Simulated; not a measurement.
# O, a composed functional: a self-consistent calculation at fixed positions

Program: an electronic-structure code (development build), plane waves with its own PAW datasets. The system is an isolated atom, molecule or cluster in a periodic box.

## Input

Lengths are in Å, energies in eV and positions fractional. Keys for the starting density, mixing and convergence are left out.

```yaml
crystal:
  lattice:
    - [9.484913, 0.0, 0.0]
    - [0.0, 9.406559, 0.0]
    - [0.0, 0.0, 10.699012]
  atoms:
    - { symbol: O, position: [0.554552, 0.585719, 0.902536] }
kpoints:
  mp_grid: { grid: [1, 1, 1], shift: [0.0, 0.0, 0.0] }
magnetization:
  spin_polarized: false
scf:
  occupations: { method: fermi_dirac }
  lower_state_search: "off"
hamiltonian:
  pseudopotentials: { kind: paw }
  xc: { exchange: rpbe, correlation: lda }
basis:
  ecutwfc: 420
```

## Result

- Free energy: -570.6752 eV per cell, -570.6752 eV per atom (its zero depends on the PAW datasets)
- Energy extrapolated to zero smearing: -570.4842 eV per cell
- Valence electrons: 6
- k-points at the start of the run: 1
- Spin: not polarised

Electrons near each atom are the smooth valence density's integral over a sphere (radii in Å: O 0.95). The spheres may overlap, only waves up to 11 Å⁻¹ are summed, and the values aren't ionic charges.

| Atom | Electrons |
|---|---|
| O 1 | 5.00 |

Long-wave Fourier components of the smooth valence density, as its integral over the cell times exp(-iG·r), in electrons:

| h k l | d, Å | Re | Im |
|---|---|---|---|
| 0 0 1 | 10.699 | 4.76 | 3.34 |
| 1 0 0 | 9.485 | -5.43 | 1.94 |
| 0 1 0 | 9.407 | -4.95 | 2.96 |
| 1 0 1 | 7.097 | -5.39 | -1.49 |
| 1 0 -1 | 7.097 | -3.23 | 4.57 |
| 0 1 1 | 7.064 | -5.57 | -0.41 |
| 0 1 -1 | 7.064 | -2.28 | 5.10 |
| 1 1 0 | 6.679 | 3.53 | -4.28 |
| 1 -1 0 | 6.679 | 5.44 | 1.08 |
| 1 1 1 | 5.666 | 5.19 | -1.43 |
| 1 1 -1 | 5.666 | 0.41 | -5.36 |
| 1 -1 1 | 5.666 | 3.72 | 3.89 |
| 1 -1 -1 | 5.666 | 4.92 | -2.18 |
| 0 0 2 | 5.349 | 1.80 | 5.00 |

This state isn't known to be the ground state.
